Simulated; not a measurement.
# Cs4Ag2S8Co2, r2SCAN: a self-consistent calculation at fixed positions

Program: an electronic-structure code (development build), plane waves with its own PAW datasets. The cell is a known structure type with other elements put in, at an estimated volume. It was generated, and needn't be a real material.

## Input

Lengths are in Å, energies in eV and positions fractional. Keys for the starting density, mixing and convergence are left out.

```yaml
crystal:
  lattice:
    - [-5.745517, 0.0, 0.0]
    - [2.872759, 0.0, 11.91217]
    - [2.872759, 6.851672, 0.0]
  atoms:
    - { symbol: Cs, position: [0.946, 0.892, 0.25] }
    - { symbol: Cs, position: [0.304, 0.608, 0.25] }
    - { symbol: Cs, position: [0.054, 0.108, 0.75] }
    - { symbol: Cs, position: [0.696, 0.392, 0.75] }
    - { symbol: Ag, position: [0.625, 0.25, 0.25] }
    - { symbol: Ag, position: [0.375, 0.75, 0.75] }
    - { symbol: S, position: [0.6311, 0.8556, 0.5642] }
    - { symbol: S, position: [0.2245, 0.8556, 0.9358] }
    - { symbol: S, position: [0.7113, 0.6444, 0.9358] }
    - { symbol: S, position: [0.9331, 0.6444, 0.5642] }
    - { symbol: S, position: [0.3689, 0.1444, 0.4358] }
    - { symbol: S, position: [0.7755, 0.1444, 0.0642] }
    - { symbol: S, position: [0.2887, 0.3556, 0.0642] }
    - { symbol: S, position: [0.0669, 0.3556, 0.4358] }
    - { symbol: Co, position: [0.125, 0.25, 0.25], spin: 3.0 }
    - { symbol: Co, position: [0.875, 0.75, 0.75], spin: 3.0 }
kpoints:
  mp_grid: { grid: [4, 2, 3], shift: [0.0, 0.5, 0.5] }
magnetization:
  spin_polarized: true
scf:
  occupations: { method: fermi_dirac }
hamiltonian:
  pseudopotentials: { kind: paw }
  xc: r2scan
basis:
  ecutwfc: 500
```

## Result

- Free energy: -55471.5393 eV per cell, -3466.9712 eV per atom (its zero depends on the PAW datasets)
- Energy extrapolated to zero smearing: -55471.4847 eV per cell
- Valence electrons: 156
- k-points at the start of the run: 12
- Spin: collinear, with every site's spin moment under 0.01 μB

Electrons near each atom are the smooth valence density's integral over a sphere (radii in Å: Cs 1.40, Ag 1.40, S 1.32, Co 1.39). The spheres may overlap, only waves up to 11 Å⁻¹ are summed, and the values aren't ionic charges.

| Atom | Electrons |
|---|---|
| Cs 1 | 6.70 |
| Cs 2 | 6.70 |
| Cs 3 | 6.70 |
| Cs 4 | 6.70 |
| Ag 5 | 18.16 |
| Ag 6 | 18.16 |
| S 7 | 5.34 |
| S 8 | 5.34 |
| S 9 | 5.34 |
| S 10 | 5.34 |
| S 11 | 5.34 |
| S 12 | 5.34 |
| S 13 | 5.34 |
| S 14 | 5.34 |
| Co 15 | 17.24 |
| Co 16 | 17.24 |

Long-wave Fourier components of the smooth valence density, as its integral over the cell times exp(-iG·r), in electrons:

| h k l | d, Å | Re | Im |
|---|---|---|---|
| 0 2 0 | 5.956 | -68.8 | 0.00 |
| 0 1 1 | 5.939 | -60.5 | 0.00 |
| 0 1 -1 | 5.939 | 60.5 | 0.00 |
| 1 0 0 | 5.172 | 6.95 | 0.00 |
| 1 0 -1 | 5.172 | 6.95 | 0.00 |
| 1 -1 0 | 5.172 | 6.95 | 0.00 |
| 1 -1 -1 | 5.172 | -6.95 | 0.00 |
| 1 -2 -1 | 4.408 | 2.18 | 0.00 |
| 1 1 0 | 4.408 | 2.18 | 0.00 |
| 1 1 -1 | 4.408 | -2.18 | 0.00 |
| 1 -2 0 | 4.408 | 2.18 | 0.00 |
| 1 2 0 | 3.543 | 2.29 | 0.00 |
| 1 -3 0 | 3.543 | 2.29 | 0.00 |
| 1 -3 -1 | 3.543 | -2.29 | 0.00 |

This state isn't known to be the ground state.
